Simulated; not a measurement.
# Y2Ba2Cu4O10, PBE +U: a self-consistent calculation at fixed positions

Program: an electronic-structure code (development build), plane waves with its own PAW datasets. The cell is a known structure type with other elements put in, at an estimated volume. It was generated, and needn't be a real material.

## Input

Lengths are in Å, energies in eV and positions fractional. Keys for the starting density, mixing and convergence are left out.

```yaml
crystal:
  lattice:
    - [3.9996168, 0.0, 0.0]
    - [0.0, 3.97942252, 0.0]
    - [0.0, 0.0, 15.38550239]
  atoms:
    - { symbol: "Y", position: [0.0, 0.0, 0.25] }
    - { symbol: "Y", position: [0.0, 0.0, 0.75] }
    - { symbol: Ba, position: [0.0, 0.0, 0.0] }
    - { symbol: Ba, position: [0.0, 0.0, 0.5] }
    - { symbol: Cu, position: [0.5, 0.5, 0.131995], spin: 1.0 }
    - { symbol: Cu, position: [0.5, 0.5, 0.631995], spin: 1.0 }
    - { symbol: Cu, position: [0.5, 0.5, 0.368005], spin: 1.0 }
    - { symbol: Cu, position: [0.5, 0.5, 0.868005], spin: 1.0 }
    - { symbol: O, position: [0.5, 0.5, 0.0] }
    - { symbol: O, position: [0.5, 0.5, 0.5] }
    - { symbol: O, position: [0.5, 0.0, 0.15685] }
    - { symbol: O, position: [0.5, 0.0, 0.65685] }
    - { symbol: O, position: [0.5, 0.0, 0.34315] }
    - { symbol: O, position: [0.5, 0.0, 0.84315] }
    - { symbol: O, position: [0.0, 0.5, 0.15635] }
    - { symbol: O, position: [0.0, 0.5, 0.65635] }
    - { symbol: O, position: [0.0, 0.5, 0.34365] }
    - { symbol: O, position: [0.0, 0.5, 0.84365] }
kpoints:
  mp_grid: { grid: [5, 5, 2], shift: [0.5, 0.5, 0.5] }
magnetization:
  spin_polarized: true
scf:
  occupations: { method: fermi_dirac }
  lower_state_search: full
hamiltonian:
  pseudopotentials: { kind: paw }
  xc: pbe
  hubbard:
    projectors: all-electron-ortho-atomic
    sites: [{ species: Cu, l: d, u: 4.77, j: 0.57 }]
basis:
  ecutwfc: 420
```

## Result

- Free energy: -51775.5645 eV per cell, -2876.4202 eV per atom (its zero depends on the PAW datasets)
- Energy extrapolated to zero smearing: -51775.4427 eV per cell
- Valence electrons: 178
- k-points at the start of the run: 25 (the crystal's symmetry wasn't imposed)
- Spin: collinear
- Total spin moment of the cell: about 0.0 μB

Electrons near each atom are the smooth valence density's integral over a sphere (radii in Å: Y 1.40, Ba 1.40, Cu 1.40, O 0.95). The spheres may overlap, only waves up to 11 Å⁻¹ are summed, and the values aren't ionic charges. The spin moments are the program's own, from other spheres that don't overlap.

| Atom | Electrons | Spin moment, μB |
|---|---|---|
| Y 1 | 8.77 | 0.00 |
| Y 2 | 8.77 | 0.00 |
| Ba 3 | 7.34 | 0.00 |
| Ba 4 | 7.34 | 0.00 |
| Cu 5 | 18.85 | 0.29 |
| Cu 6 | 18.85 | -0.29 |
| Cu 7 | 18.85 | -0.29 |
| Cu 8 | 18.85 | 0.29 |
| O 9 | 5.58 | 0.26 |
| O 10 | 5.58 | -0.26 |
| O 11 | 5.61 | 0.09 |
| O 12 | 5.61 | -0.09 |
| O 13 | 5.61 | -0.09 |
| O 14 | 5.61 | 0.09 |
| O 15 | 5.61 | 0.08 |
| O 16 | 5.61 | -0.08 |
| O 17 | 5.61 | -0.08 |
| O 18 | 5.61 | 0.08 |

Long-wave Fourier components of the smooth valence density, as its integral over the cell times exp(-iG·r), in electrons:

| h k l | d, Å | Re | Im |
|---|---|---|---|
| 0 0 2 | 7.693 | -15.1 | 0.00 |
| 1 0 0 | 4.000 | -50.3 | 0.00 |
| 0 1 0 | 3.979 | -50.4 | 0.00 |
| 0 0 4 | 3.846 | -57.5 | 0.00 |
| 1 0 2 | 3.549 | -7.88 | 0.00 |
| 1 0 -2 | 3.549 | -7.88 | 0.00 |
| 0 1 2 | 3.534 | -8.10 | 0.00 |
| 0 1 -2 | 3.534 | -8.10 | 0.00 |
| 1 1 0 | 2.821 | 46.1 | 0.00 |
| 1 -1 0 | 2.821 | 46.1 | 0.00 |
| 1 0 4 | 2.772 | 61.6 | 0.00 |
| 1 0 -4 | 2.772 | 61.6 | 0.00 |
| 0 1 4 | 2.766 | 61.8 | 0.00 |
| 0 1 -4 | 2.766 | 61.8 | 0.00 |

This state isn't known to be the ground state.
